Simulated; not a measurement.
# Ca2H2I2, a composed functional: a self-consistent calculation at fixed positions

Program: an electronic-structure code (development build), plane waves with its own PAW datasets. The cell is strained, with displaced atoms. It was generated, and needn't be a real material.

## Input

Lengths are in Å, energies in eV and positions fractional. Keys for the starting density, mixing and convergence are left out.

```yaml
crystal:
  lattice:
    - [4.089748, -0.02791, 0.037464]
    - [-0.02791, 4.126982, 0.007615]
    - [0.082282, 0.016725, 8.962547]
  atoms:
    - { symbol: Ca, position: [0.015777, 0.515616, 0.169156] }
    - { symbol: Ca, position: [0.498754, 0.028563, 0.860629] }
    - { symbol: H, position: [0.985351, 0.026516, 0.011805] }
    - { symbol: H, position: [0.481499, 0.521625, 0.998681] }
    - { symbol: I, position: [0.944437, 0.46318, 0.670355] }
    - { symbol: I, position: [0.559189, 0.991086, 0.311731] }
kpoints:
  mp_grid: { grid: [5, 4, 2], shift: [0.0, 0.5, 0.5] }
magnetization:
  spin_polarized: false
scf:
  occupations: { method: methfessel_paxton, width: 0.2823 }
  lower_state_search: "off"
hamiltonian:
  pseudopotentials: { kind: paw }
  xc: { exchange: rpw86, correlation: vwn5 }
basis:
  ecutwfc: 420
```

## Result

- Free energy: -19008.9448 eV per cell, -3168.1575 eV per atom (its zero depends on the PAW datasets)
- Energy extrapolated to zero smearing: -19008.9448 eV per cell
- Valence electrons: 56
- k-points at the start of the run: 20
- Spin: not polarised

Electrons near each atom are the smooth valence density's integral over a sphere (radii in Å: Ca 1.40, H 0.66, I 1.40). The spheres may overlap, only waves up to 11 Å⁻¹ are summed, and the values aren't ionic charges.

| Atom | Electrons |
|---|---|
| Ca 1 | 8.38 |
| Ca 2 | 8.35 |
| H 3 | 0.68 |
| H 4 | 0.69 |
| I 5 | 15.18 |
| I 6 | 15.22 |

Long-wave Fourier components of the smooth valence density, as its integral over the cell times exp(-iG·r), in electrons:

| h k l | d, Å | Re | Im |
|---|---|---|---|
| 0 0 1 | 8.961 | -1.40 | -1.75 |
| 0 0 2 | 4.481 | -19.7 | -1.10 |
| 0 1 0 | 4.127 | 0.23 | -2.81 |
| 1 0 0 | 4.089 | 0.08 | 8.20 |
| 0 1 1 | 3.754 | 6.55 | -10.3 |
| 1 0 1 | 3.746 | -2.29 | 5.50 |
| 0 1 -1 | 3.743 | -2.52 | 11.4 |
| 1 0 -1 | 3.694 | -2.09 | -13.4 |
| 1 0 2 | 3.048 | -0.44 | -29.8 |
| 0 1 2 | 3.041 | -0.89 | 26.5 |
| 0 1 -2 | 3.030 | 0.97 | -24.9 |
| 1 0 -2 | 2.993 | -0.26 | 20.7 |
| 0 0 3 | 2.987 | 10.5 | 6.20 |
| 1 -1 0 | 2.925 | -28.1 | 2.36 |

This state isn't known to be the ground state.
